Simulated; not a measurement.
# Mo2S4, HSE06: a self-consistent calculation at fixed positions

Program: an electronic-structure code (development build), plane waves with its own PAW datasets. The cell is a crystal's, with a point defect. It was generated, and needn't be a real material.

## Input

Lengths are in Å, energies in eV and positions fractional. Keys for the starting density, mixing and convergence are left out.

```yaml
crystal:
  lattice:
    - [1.536359, 2.742122, 0.017229]
    - [-1.717593, 2.846758, 0.077229]
    - [-0.233334, 0.212085, 12.595253]
  atoms:
    - { symbol: Mo, position: [0.351406, 0.321092, 0.249311], spin: 2.0 }
    - { symbol: S, position: [0.666909, 0.685841, 0.747578] }
    - { symbol: S, position: [0.330917, 0.327347, 0.621612] }
    - { symbol: S, position: [0.666048, 0.668614, 0.119661] }
    - { symbol: S, position: [0.339971, 0.338642, 0.876642] }
    - { symbol: Mo, position: [0.666083, 0.670667, 0.37501], spin: -2.0 }
kpoints:
  mp_grid: { grid: [4, 4, 1], shift: [0, 0, 0] }
magnetization:
  spin_polarized: true
scf:
  occupations: { method: fermi_dirac }
hamiltonian:
  pseudopotentials: { kind: paw }
  xc: hse06
basis:
  ecutwfc: 420
```

## Result

The hybrid ran on the mesh above. Its free energy and density were then corrected to a 7×6×2 mesh, by adding the change that a PBE run showed between the two meshes.

- Free energy: -13521.3861 eV per cell, -2253.5644 eV per atom (its zero depends on the PAW datasets)
- Valence electrons: 52
- k-points at the start of the run: 10
- Spin: collinear
- Total spin moment of the cell: about -0.1 μB

Electrons near each atom are the smooth valence density's integral over a sphere (radii in Å: Mo 1.40, S 1.32). The spheres may overlap, only waves up to 11 Å⁻¹ are summed, and the values aren't ionic charges. The spin moments are the program's own, from other spheres that don't overlap.

| Atom | Electrons | Spin moment, μB |
|---|---|---|
| Mo 1 | 13.06 | 0.02 |
| S 2 | 5.16 | 0.00 |
| S 3 | 5.17 | 0.01 |
| S 4 | 5.37 | -0.02 |
| S 5 | 5.08 | 0.00 |
| Mo 6 | 12.81 | -0.07 |

Long-wave Fourier components of the smooth valence density, as its integral over the cell times exp(-iG·r), in electrons:

| h k l | d, Å | Re | Im |
|---|---|---|---|
| 0 0 1 | 12.584 | -5.39 | -13.3 |
| 0 0 2 | 6.292 | -16.2 | 6.82 |
| 0 0 3 | 4.195 | 4.85 | 2.02 |
| 0 0 4 | 3.146 | -5.81 | -0.54 |
| 0 1 0 | 2.887 | -11.2 | -0.11 |
| 0 1 1 | 2.844 | 1.63 | 1.04 |
| 1 1 0 | 2.789 | -11.6 | 0.42 |
| 0 1 -1 | 2.785 | 1.37 | -6.69 |
| 1 1 1 | 2.741 | 1.57 | 6.78 |
| 1 0 0 | 2.732 | -11.9 | 0.39 |
| 1 1 -1 | 2.705 | 2.15 | -1.01 |
| 1 0 -1 | 2.678 | 0.85 | -7.44 |
| 0 1 2 | 2.673 | -0.54 | 1.91 |
| 1 0 1 | 2.662 | 2.22 | 2.00 |

This state isn't known to be the ground state.
